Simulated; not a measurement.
# Mg2K2Sn2, PBE: a self-consistent calculation at fixed positions

Program: an electronic-structure code (development build), plane waves with its own PAW datasets. The cell is a known structure type with other elements put in, at an estimated volume. It was generated, and needn't be a real material.

## Input

Lengths are in Å, energies in eV and positions fractional. Keys for the starting density, mixing and convergence are left out.

```yaml
crystal:
  lattice:
    - [4.790895, 0.0, 0.0]
    - [0.0, 4.790895, 0.0]
    - [0.0, 0.0, 8.166027]
  atoms:
    - { symbol: Mg, position: [0.0, 0.0, 0.0] }
    - { symbol: Mg, position: [0.5, 0.5, 0.0] }
    - { symbol: K, position: [0.5, 0.0, 0.6456] }
    - { symbol: K, position: [0.0, 0.5, 0.3544] }
    - { symbol: Sn, position: [0.5, 0.0, 0.2001] }
    - { symbol: Sn, position: [0.0, 0.5, 0.7999] }
kpoints:
  mp_grid: { grid: [4, 4, 3], shift: [0.0, 0.0, 0.5] }
magnetization:
  spin_polarized: false
scf:
  occupations: { method: fermi_dirac }
  lower_state_search: "off"
hamiltonian:
  pseudopotentials: { kind: paw }
  xc: pbe
basis:
  ecutwfc: 420
```

## Result

- Free energy: -18972.8242 eV per cell, -3162.1374 eV per atom (its zero depends on the PAW datasets)
- Energy extrapolated to zero smearing: -18972.7762 eV per cell
- Valence electrons: 66
- k-points at the start of the run: 12
- Spin: not polarised

Electrons near each atom are the smooth valence density's integral over a sphere (radii in Å: Mg 1.40, K 1.40, Sn 1.40). The spheres may overlap, only waves up to 11 Å⁻¹ are summed, and the values aren't ionic charges.

| Atom | Electrons |
|---|---|
| Mg 1 | 8.93 |
| Mg 2 | 8.93 |
| K 3 | 7.86 |
| K 4 | 7.86 |
| Sn 5 | 12.29 |
| Sn 6 | 12.29 |

Long-wave Fourier components of the smooth valence density, as its integral over the cell times exp(-iG·r), in electrons:

| h k l | d, Å | Re | Im |
|---|---|---|---|
| 0 0 1 | 8.166 | 16.9 | 0.00 |
| 0 1 1 | 4.132 | 0.00 | -9.55 |
| 0 1 -1 | 4.132 | 0.00 | 9.55 |
| 1 0 1 | 4.132 | 0.00 | 9.55 |
| 1 0 -1 | 4.132 | 0.00 | -9.55 |
| 0 0 2 | 4.083 | -3.93 | 0.00 |
| 1 1 0 | 3.388 | -14.2 | 0.00 |
| 1 -1 0 | 3.388 | -14.2 | 0.00 |
| 1 1 1 | 3.129 | 15.6 | 0.00 |
| 1 1 -1 | 3.129 | 15.6 | 0.00 |
| 1 -1 1 | 3.129 | 15.6 | 0.00 |
| 1 -1 -1 | 3.129 | 15.6 | 0.00 |
| 0 1 2 | 3.108 | 0.00 | -19.9 |
| 0 1 -2 | 3.108 | 0.00 | 19.9 |

This state isn't known to be the ground state.
